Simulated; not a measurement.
# Cu5Ce, PBE: a self-consistent calculation at fixed positions

Program: an electronic-structure code (development build), plane waves with its own PAW datasets. The cell is a known structure type with other elements put in, then strained and with its atoms displaced. It was generated, and needn't be a real material.

## Input

Lengths are in Å, energies in eV and positions fractional. Keys for the starting density, mixing and convergence are left out.

```yaml
crystal:
  lattice:
    - [2.518024, 4.544177, 0.04769]
    - [-2.537081, 4.555179, 0.098713]
    - [-0.041953, 0.069499, 4.121044]
  atoms:
    - { symbol: Cu, position: [0.502066, 0.518155, 0.521979], spin: 1.0 }
    - { symbol: Cu, position: [0.522603, 0.967171, 0.518158], spin: -1.0 }
    - { symbol: Cu, position: [0.997969, 0.493895, 0.496827], spin: 1.0 }
    - { symbol: Ce, position: [0.039374, 0.009614, 0.979348], spin: -1.0 }
    - { symbol: Cu, position: [0.357625, 0.327751, 0.006308], spin: 1.0 }
    - { symbol: Cu, position: [0.649096, 0.670721, 0.971741], spin: -1.0 }
kpoints:
  mp_grid: { grid: [4, 4, 5], shift: [0.0, 0.0, 0.0] }
magnetization:
  spin_polarized: true
scf:
  occupations: { method: fermi_dirac, width: 0.0246 }
hamiltonian:
  pseudopotentials: { kind: paw }
  xc: pbe
basis:
  ecutwfc: 420
```

## Result

- Free energy: -39701.5263 eV per cell, -6616.9211 eV per atom (its zero depends on the PAW datasets)
- Energy extrapolated to zero smearing: -39701.5175 eV per cell
- Valence electrons: 107
- k-points at the start of the run: 42
- Spin: collinear
- Total spin moment of the cell: about -0.7 μB

Electrons near each atom are the smooth valence density's integral over a sphere (radii in Å: Cu 1.40, Ce 1.40). The spheres may overlap, only waves up to 11 Å⁻¹ are summed, and the values aren't ionic charges. The spin moments are the program's own, from other spheres that don't overlap.

| Atom | Electrons | Spin moment, μB |
|---|---|---|
| Cu 1 | 18.71 | 0.00 |
| Cu 2 | 18.75 | 0.00 |
| Cu 3 | 18.67 | -0.01 |
| Ce 4 | 9.31 | -0.64 |
| Cu 5 | 18.64 | 0.01 |
| Cu 6 | 18.85 | 0.01 |

Long-wave Fourier components of the smooth valence density, as the integral over the cell of the density times exp(-iG·r), in electrons:

| h k l | d, Å | Re | Im |
|---|---|---|---|
| 1 1 0 | 4.548 | -23.4 | -6.17 |
| 0 1 0 | 4.425 | -25.3 | 4.14 |
| 1 0 0 | 4.411 | -29.6 | 1.36 |
| 0 0 1 | 4.119 | -9.41 | 6.95 |
| 1 1 1 | 3.104 | 10.9 | 2.88 |
| 0 1 1 | 3.067 | 2.37 | -5.08 |
| 1 0 -1 | 3.013 | 3.63 | 1.20 |
| 1 0 1 | 3.008 | -1.67 | -7.89 |
| 1 1 -1 | 3.004 | 3.78 | 2.21 |
| 0 1 -1 | 2.966 | 8.79 | -4.11 |
| 1 2 0 | 2.604 | 17.5 | -0.72 |
| 2 1 0 | 2.596 | 15.7 | -2.79 |
| 1 -1 0 | 2.527 | 16.8 | 4.96 |
| 2 2 0 | 2.274 | 22.2 | -1.16 |

This state isn't known to be the ground state. An open f shell has many self-consistent states, and a run often ends in a higher one.
